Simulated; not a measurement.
# Zn8Pd8, r2SCAN: a self-consistent calculation at fixed positions

Program: an electronic-structure code (development build), plane waves with its own PAW datasets. The cell is a slab in vacuum. It was generated, and needn't be a real material.

## Input

Lengths are in Å, energies in eV and positions fractional. Keys for the starting density, mixing and convergence are left out.

```yaml
crystal:
  lattice:
    - [5.247897, 0.0, 0.0]
    - [-2.105643, 4.847774, 0.0]
    - [0.0, 0.0, 17.590832]
  atoms:
    - { symbol: Zn, position: [0.567232, 0.816829, 0.059313] }
    - { symbol: Zn, position: [0.967359, 0.54075, 0.171935] }
    - { symbol: Zn, position: [0.228705, 0.281255, 0.295173] }
    - { symbol: Zn, position: [0.469735, 0.991213, 0.445151] }
    - { symbol: Zn, position: [0.118973, 0.337374, 0.066093] }
    - { symbol: Zn, position: [0.456915, 0.084312, 0.177625] }
    - { symbol: Zn, position: [0.724218, 0.734113, 0.31483] }
    - { symbol: Zn, position: [0.010745, 0.511208, 0.430938] }
    - { symbol: Pd, position: [0.165283, 0.944436, 0.066068] }
    - { symbol: Pd, position: [0.361291, 0.590948, 0.186312] }
    - { symbol: Pd, position: [0.6916, 0.252349, 0.293927] }
    - { symbol: Pd, position: [0.043294, 0.069912, 0.44121] }
    - { symbol: Pd, position: [0.667973, 0.351283, 0.061389] }
    - { symbol: Pd, position: [0.997177, 0.063959, 0.170246] }
    - { symbol: Pd, position: [0.205168, 0.757741, 0.305879] }
    - { symbol: Pd, position: [0.484029, 0.448251, 0.416587] }
kpoints:
  mp_grid: { grid: [4, 4, 1], shift: [0.0, 0.5, 0.0] }
magnetization:
  spin_polarized: false
scf:
  occupations: { method: fermi_dirac }
  lower_state_search: "off"
hamiltonian:
  pseudopotentials: { kind: paw }
  xc: r2scan
basis:
  ecutwfc: 500
```

## Result

- Free energy: -82489.4634 eV per cell, -5155.5915 eV per atom (its zero depends on the PAW datasets)
- Energy extrapolated to zero smearing: -82489.3783 eV per cell
- Valence electrons: 240
- k-points at the start of the run: 8
- Spin: not polarised

Electrons near each atom are the smooth valence density's integral over a sphere (radii in Å: Zn 1.40, Pd 1.40). The spheres may overlap, only waves up to 11 Å⁻¹ are summed, and the values aren't ionic charges.

| Atom | Electrons |
|---|---|
| Zn 1 | 11.31 |
| Zn 2 | 12.30 |
| Zn 3 | 11.63 |
| Zn 4 | 11.24 |
| Zn 5 | 11.99 |
| Zn 6 | 11.87 |
| Zn 7 | 11.47 |
| Zn 8 | 11.32 |
| Pd 9 | 17.80 |
| Pd 10 | 17.92 |
| Pd 11 | 17.45 |
| Pd 12 | 17.37 |
| Pd 13 | 17.41 |
| Pd 14 | 17.83 |
| Pd 15 | 17.48 |
| Pd 16 | 17.55 |

Long-wave Fourier components of the smooth valence density, as its integral over the cell times exp(-iG·r), in electrons:

| h k l | d, Å | Re | Im |
|---|---|---|---|
| 0 0 1 | 17.591 | 8.00 | -156 |
| 0 0 2 | 8.795 | -2.31 | -9.11 |
| 0 0 3 | 5.864 | -4.01 | -59.8 |
| 0 1 0 | 4.848 | 0.99 | -16.6 |
| 1 0 0 | 4.813 | 2.12 | -23.3 |
| 0 1 1 | 4.673 | -2.82 | 4.17 |
| 0 1 -1 | 4.673 | 12.1 | -3.87 |
| 1 0 1 | 4.643 | -14.1 | -0.59 |
| 1 0 -1 | 4.643 | 18.2 | 2.07 |
| 1 -1 0 | 4.404 | -1.15 | -7.64 |
| 0 0 4 | 4.398 | -7.11 | -1.95 |
| 1 -1 1 | 4.272 | -9.18 | 3.90 |
| 1 -1 -1 | 4.272 | -4.70 | -4.27 |
| 0 1 2 | 4.246 | 7.81 | -17.9 |

This state isn't known to be the ground state.
